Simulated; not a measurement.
# Zr, r2SCAN: a self-consistent calculation at fixed positions

Program: an electronic-structure code (development build), plane waves with its own PAW datasets. The system is an isolated atom, molecule or cluster in a periodic box.

## Input

Lengths are in Å, energies in eV and positions fractional. Keys for the starting density, mixing and convergence are left out.

```yaml
crystal:
  lattice:
    - [8.986323, 0.0, 0.0]
    - [0.0, 10.888434, 0.0]
    - [0.0, 0.0, 11.741947]
  atoms:
    - { symbol: Zr, position: [0.333254, 0.926361, 0.137667] }
kpoints:
  mp_grid: { grid: [1, 1, 1], shift: [0.0, 0.0, 0.0] }
magnetization:
  spin_polarized: false
scf:
  occupations: { method: fermi_dirac }
  lower_state_search: "off"
hamiltonian:
  pseudopotentials: { kind: paw }
  xc: r2scan
basis:
  ecutwfc: 500
```

## Result

- Free energy: -4187.6350 eV per cell, -4187.6350 eV per atom (its zero depends on the PAW datasets)
- Energy extrapolated to zero smearing: -4187.3848 eV per cell
- Valence electrons: 12
- k-points at the start of the run: 1
- Spin: not polarised

Electrons near each atom are the smooth valence density's integral over a sphere (radii in Å: Zr 1.40). The spheres may overlap, only waves up to 11 Å⁻¹ are summed, and the values aren't ionic charges.

| Atom | Electrons |
|---|---|
| Zr 1 | 9.65 |

Long-wave Fourier components of the smooth valence density, as its integral over the cell times exp(-iG·r), in electrons:

| h k l | d, Å | Re | Im |
|---|---|---|---|
| 0 0 1 | 11.742 | 7.29 | -8.55 |
| 0 1 0 | 10.888 | 9.95 | 4.96 |
| 1 0 0 | 8.986 | -5.36 | -9.30 |
| 0 1 1 | 7.984 | 9.62 | -4.09 |
| 0 1 -1 | 7.984 | 2.52 | 10.1 |
| 1 0 1 | 7.136 | -9.95 | -1.84 |
| 1 0 -1 | 7.136 | 3.39 | -9.53 |
| 1 1 0 | 6.931 | -0.60 | -10.0 |
| 1 -1 0 | 6.931 | -8.36 | -5.53 |
| 1 1 1 | 5.969 | -7.58 | -5.71 |
| 1 1 -1 | 5.969 | 6.84 | -6.58 |
| 1 -1 1 | 5.969 | -9.12 | 2.62 |
| 1 -1 -1 | 5.969 | -1.14 | -9.42 |
| 0 0 2 | 5.871 | -1.50 | -9.32 |

This state isn't known to be the ground state.
